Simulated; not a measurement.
# P2ZrH2O6, LDA: a self-consistent calculation at fixed positions

Program: an electronic-structure code (development build), plane waves with its own PAW datasets. The cell is a slab in vacuum. It was generated, and needn't be a real material.

## Input

Lengths are in Å, energies in eV and positions fractional. Keys for the starting density, mixing and convergence are left out.

```yaml
crystal:
  lattice:
    - [5.58635, 0.0, 0.0]
    - [-0.474494, -5.648734, 0.0]
    - [0.0, 0.0, 18.83354235]
  atoms:
    - { symbol: P, position: [0.06772, 0.266105, 0.52334099] }
    - { symbol: P, position: [0.533437, 0.689651, 0.44112433] }
    - { symbol: Zr, position: [0.529988, 0.973196, 0.6065039] }
    - { symbol: H, position: [0.0438, 0.525251, 0.52029083] }
    - { symbol: H, position: [0.544126, 0.426577, 0.43674019] }
    - { symbol: O, position: [0.812836, 0.219729, 0.56024658] }
    - { symbol: O, position: [0.05973, 0.185218, 0.44408309] }
    - { symbol: O, position: [0.272215, 0.166907, 0.55860334] }
    - { symbol: O, position: [0.782683, 0.797625, 0.3934961] }
    - { symbol: O, position: [0.561484, 0.784314, 0.50567519] }
    - { symbol: O, position: [0.311478, 0.794058, 0.40113257] }
kpoints:
  mp_grid: { grid: [3, 3, 1], shift: [0.0, 0.0, 0.0] }
magnetization:
  spin_polarized: false
scf:
  occupations: { method: fermi_dirac }
hamiltonian:
  pseudopotentials: { kind: paw }
  xc: lda
basis:
  ecutwfc: 420
efield:
  axis: 3
  dipole_correction: true
```

## Result

- Free energy: -8884.2333 eV per cell, -807.6576 eV per atom (its zero depends on the PAW datasets)
- Energy extrapolated to zero smearing: -8884.0482 eV per cell
- Valence electrons: 60
- k-points at the start of the run: 5
- Spin: not polarised

Electrons near each atom are the smooth valence density's integral over a sphere (radii in Å: P 1.39, Zr 1.40, H 0.66, O 0.95). The spheres may overlap, only waves up to 11 Å⁻¹ are summed, and the values aren't ionic charges.

| Atom | Electrons |
|---|---|
| P 1 | 8.55 |
| P 2 | 8.67 |
| Zr 3 | 9.84 |
| H 4 | 0.67 |
| H 5 | 0.66 |
| O 6 | 5.76 |
| O 7 | 5.65 |
| O 8 | 5.92 |
| O 9 | 5.41 |
| O 10 | 6.08 |
| O 11 | 5.56 |

Long-wave Fourier components of the smooth valence density, as its integral over the cell times exp(-iG·r), in electrons:

| h k l | d, Å | Re | Im |
|---|---|---|---|
| 0 0 1 | 18.834 | -52.5 | 1.01 |
| 0 0 2 | 9.417 | 33.6 | -1.43 |
| 0 0 3 | 6.278 | -11.5 | 1.71 |
| 0 1 0 | 5.649 | 16.2 | 1.61 |
| 1 0 0 | 5.567 | -8.62 | 0.95 |
| 0 1 1 | 5.411 | -4.53 | 4.81 |
| 0 1 -1 | 5.411 | -21.9 | -4.76 |
| 1 0 1 | 5.338 | 5.76 | -4.88 |
| 1 0 -1 | 5.338 | 7.46 | 3.96 |
| 0 1 2 | 4.844 | -8.46 | -11.1 |
| 0 1 -2 | 4.844 | 20.2 | 3.60 |
| 1 0 2 | 4.792 | -0.37 | 5.80 |
| 1 0 -2 | 4.792 | -3.36 | -7.06 |
| 0 0 4 | 4.708 | -5.85 | -2.62 |

This state isn't known to be the ground state.
